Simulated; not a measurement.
# CaTlBi, a composed functional: a self-consistent calculation at fixed positions

Program: an electronic-structure code (development build), plane waves with its own PAW datasets. The cell is a known structure type with other elements put in, then strained and with its atoms displaced. It was generated, and needn't be a real material.

## Input

Lengths are in Å, energies in eV and positions fractional. Keys for the starting density, mixing and convergence are left out.

```yaml
crystal:
  lattice:
    - [-0.003156, 3.521778, 3.522308]
    - [3.527474, -0.031511, 3.550663]
    - [3.508978, 3.531637, -0.013016]
  atoms:
    - { symbol: Ca, position: [0.045748, 0.961253, 0.990316] }
    - { symbol: Tl, position: [0.251497, 0.235277, 0.23477] }
    - { symbol: Bi, position: [0.493195, 0.518035, 0.4908] }
kpoints:
  mp_grid: { grid: [5, 5, 5], shift: [0.0, 0.5, 0.0] }
magnetization:
  spin_polarized: false
scf:
  occupations: { method: methfessel_paxton, width: 0.1368 }
  lower_state_search: "off"
hamiltonian:
  pseudopotentials: { kind: paw }
  xc: { exchange: { pbe: 0.76, rpbe: 0.24 }, correlation: vwn5 }
basis:
  ecutwfc: 420
```

## Result

- Free energy: -25883.3831 eV per cell, -8627.7944 eV per atom (its zero depends on the PAW datasets)
- Energy extrapolated to zero smearing: -25883.3833 eV per cell
- Valence electrons: 38
- k-points at the start of the run: 63
- Spin: not polarised

Electrons near each atom are the smooth valence density's integral over a sphere (radii in Å: Ca 1.40, Tl 1.40, Bi 1.40). The spheres may overlap, only waves up to 11 Å⁻¹ are summed, and the values aren't ionic charges.

| Atom | Electrons |
|---|---|
| Ca 1 | 8.50 |
| Tl 2 | 11.54 |
| Bi 3 | 13.01 |

Long-wave Fourier components of the smooth valence density, as its integral over the cell times exp(-iG·r), in electrons:

| h k l | d, Å | Re | Im |
|---|---|---|---|
| 0 1 0 | 4.112 | -2.83 | -6.16 |
| 0 0 1 | 4.083 | -2.63 | -9.19 |
| 1 0 0 | 4.068 | -3.84 | -11.5 |
| 1 1 1 | 4.064 | -5.09 | 9.12 |
| 1 1 0 | 3.543 | 7.52 | -1.61 |
| 1 0 1 | 3.542 | 7.34 | -1.21 |
| 0 1 1 | 3.520 | 7.31 | -0.12 |
| 0 1 -1 | 2.520 | 16.6 | -0.23 |
| 1 -1 0 | 2.504 | 15.8 | -2.01 |
| 1 2 1 | 2.502 | 16.1 | 1.91 |
| 1 0 -1 | 2.492 | 16.2 | -2.30 |
| 2 1 1 | 2.490 | 16.2 | -0.16 |
| 1 1 2 | 2.489 | 16.2 | 2.13 |
| 1 -1 1 | 2.146 | -1.25 | -7.12 |

This state isn't known to be the ground state.
